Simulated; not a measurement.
# F6Rb2Co, a composed functional: a self-consistent calculation at fixed positions

Program: an electronic-structure code (development build), plane waves with its own PAW datasets. The cell is strained, with displaced atoms. It was generated, and needn't be a real material.

## Input

Lengths are in Å, energies in eV and positions fractional. Keys for the starting density, mixing and convergence are left out.

```yaml
crystal:
  lattice:
    - [-0.000669, 4.104647, 4.108332]
    - [4.104498, 0.002123, 4.10554]
    - [4.106317, 4.103674, 0.000304]
  atoms:
    - { symbol: F, position: [0.824531, 0.162997, 0.201938] }
    - { symbol: F, position: [0.192183, 0.819761, 0.176228] }
    - { symbol: F, position: [0.203219, 0.799758, 0.793954] }
    - { symbol: F, position: [0.807301, 0.219457, 0.79515] }
    - { symbol: F, position: [0.22104, 0.193744, 0.791904] }
    - { symbol: F, position: [0.815263, 0.804467, 0.188518] }
    - { symbol: Rb, position: [0.224598, 0.251559, 0.273163] }
    - { symbol: Rb, position: [0.789701, 0.733738, 0.739234] }
    - { symbol: Co, position: [0.005763, 0.035424, 0.95772] }
kpoints:
  mp_grid: { grid: [2, 2, 2], shift: [0, 0, 0] }
magnetization:
  spin_polarized: false
scf:
  occupations: { method: gaussian, width: 0.2821 }
hamiltonian:
  pseudopotentials: { kind: paw }
  xc:
    exchange: pbe
    correlation: pbe
    exx: [{ coeff: 0.221, omega: 1.087 }, { coeff: 0.113 }]
basis:
  ecutwfc: 420
```

## Result

The hybrid ran on the mesh above. Its free energy and density were then corrected to a 4×4×4 mesh, by adding the change that a PBE run showed between the two meshes.

- Free energy: -16509.7905 eV per cell, -1834.4212 eV per atom (its zero depends on the PAW datasets)
- Valence electrons: 77
- k-points at the start of the run: 8
- Spin: not polarised

Electrons near each atom are the smooth valence density's integral over a sphere (radii in Å: F 0.96, Rb 1.40, Co 1.39). The spheres may overlap, only waves up to 11 Å⁻¹ are summed, and the values aren't ionic charges.

| Atom | Electrons |
|---|---|
| F 1 | 6.94 |
| F 2 | 6.87 |
| F 3 | 6.85 |
| F 4 | 7.07 |
| F 5 | 6.97 |
| F 6 | 6.81 |
| Rb 7 | 7.49 |
| Rb 8 | 7.48 |
| Co 9 | 23.68 |

Long-wave Fourier components of the smooth valence density, as its integral over the cell times exp(-iG·r), in electrons:

| h k l | d, Å | Re | Im |
|---|---|---|---|
| 1 0 0 | 4.742 | 30.0 | -1.52 |
| 1 1 1 | 4.741 | 27.4 | -0.04 |
| 0 0 1 | 4.740 | 25.0 | 4.44 |
| 0 1 0 | 4.738 | 27.0 | -2.88 |
| 1 1 0 | 4.107 | 16.9 | -3.62 |
| 0 1 1 | 4.106 | 18.1 | -0.26 |
| 1 0 1 | 4.103 | 17.8 | 1.69 |
| 1 0 -1 | 2.904 | 12.8 | -2.21 |
| 2 1 1 | 2.904 | 14.1 | 0.17 |
| 1 2 1 | 2.903 | 14.2 | -5.06 |
| 1 1 2 | 2.903 | 14.1 | 1.86 |
| 1 -1 0 | 2.902 | 14.6 | 0.69 |
| 0 1 -1 | 2.901 | 12.6 | -1.60 |
| 2 1 0 | 2.477 | 7.72 | -2.06 |

This state isn't known to be the ground state.
